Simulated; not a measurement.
# Se8Cr4Cu4, PBE: a self-consistent calculation at fixed positions

Program: an electronic-structure code (development build), plane waves with its own PAW datasets. The cell is strained, with displaced atoms. It was generated, and needn't be a real material.

## Input

Lengths are in Å, energies in eV and positions fractional. Keys for the starting density, mixing and convergence are left out.

```yaml
crystal:
  lattice:
    - [5.712957, 3.314561, -0.05924]
    - [-3.775443, 6.571626, 0.007209]
    - [-1.951403, 1.065841, 6.62203]
  atoms:
    - { symbol: Se, position: [0.992811, 0.045217, 0.004763] }
    - { symbol: Se, position: [0.975219, 0.50571, 0.987576] }
    - { symbol: Se, position: [0.539636, 0.21432, 0.048266] }
    - { symbol: Se, position: [0.512263, 0.754673, 0.009118] }
    - { symbol: Se, position: [0.084162, 0.395446, 0.353755] }
    - { symbol: Se, position: [0.072672, 0.908538, 0.388839] }
    - { symbol: Se, position: [0.566427, 0.157009, 0.382829] }
    - { symbol: Se, position: [0.501078, 0.633912, 0.406149] }
    - { symbol: Cr, position: [0.350802, 0.432664, 0.237779] }
    - { symbol: Cr, position: [0.37936, 0.953942, 0.248049] }
    - { symbol: Cr, position: [0.89931, 0.20512, 0.195412] }
    - { symbol: Cr, position: [0.86535, 0.698784, 0.25108] }
    - { symbol: Cu, position: [0.116863, 0.341363, 0.753814] }
    - { symbol: Cu, position: [0.128498, 0.798548, 0.80385] }
    - { symbol: Cu, position: [0.576591, 0.082054, 0.745118] }
    - { symbol: Cu, position: [0.646739, 0.585799, 0.742004] }
kpoints:
  mp_grid: { grid: [3, 3, 3], shift: [0.5, 0.5, 0.0] }
magnetization:
  spin_polarized: false
scf:
  occupations: { method: fermi_dirac }
  lower_state_search: "off"
hamiltonian:
  pseudopotentials: { kind: paw }
  xc: pbe
basis:
  ecutwfc: 420
```

## Result

- Free energy: -83756.3615 eV per cell, -5234.7726 eV per atom (its zero depends on the PAW datasets)
- Energy extrapolated to zero smearing: -83756.0459 eV per cell
- Valence electrons: 260
- k-points at the start of the run: 14
- Spin: not polarised

Electrons near each atom are the smooth valence density's integral over a sphere (radii in Å: Se 1.40, Cr 1.40, Cu 1.40). The spheres may overlap, only waves up to 11 Å⁻¹ are summed, and the values aren't ionic charges.

| Atom | Electrons |
|---|---|
| Se 1 | 15.17 |
| Se 2 | 15.23 |
| Se 3 | 15.32 |
| Se 4 | 15.00 |
| Se 5 | 15.61 |
| Se 6 | 15.25 |
| Se 7 | 15.46 |
| Se 8 | 15.23 |
| Cr 9 | 13.87 |
| Cr 10 | 13.56 |
| Cr 11 | 13.92 |
| Cr 12 | 13.12 |
| Cu 13 | 18.13 |
| Cu 14 | 18.14 |
| Cu 15 | 18.24 |
| Cu 16 | 18.33 |

Long-wave Fourier components of the smooth valence density, as its integral over the cell times exp(-iG·r), in electrons:

| h k l | d, Å | Re | Im |
|---|---|---|---|
| 0 1 0 | 7.282 | -1.87 | -4.91 |
| 0 0 1 | 6.609 | 24.7 | -23.0 |
| 1 0 0 | 6.495 | -1.04 | -4.47 |
| 0 1 1 | 5.752 | -4.90 | -8.05 |
| 1 0 -1 | 5.121 | 18.1 | 6.69 |
| 1 1 0 | 4.984 | -8.07 | -2.56 |
| 1 -1 0 | 4.721 | -11.4 | 3.32 |
| 1 -1 -1 | 4.575 | -16.1 | 7.53 |
| 0 1 -1 | 4.332 | 13.7 | 2.88 |
| 1 0 1 | 4.262 | 7.04 | 8.46 |
| 1 1 1 | 4.079 | 4.03 | -12.1 |
| 1 1 -1 | 3.886 | -5.86 | 1.17 |
| 0 2 1 | 3.645 | -1.53 | -5.01 |
| 0 2 0 | 3.641 | -4.11 | -14.6 |

This state isn't known to be the ground state.
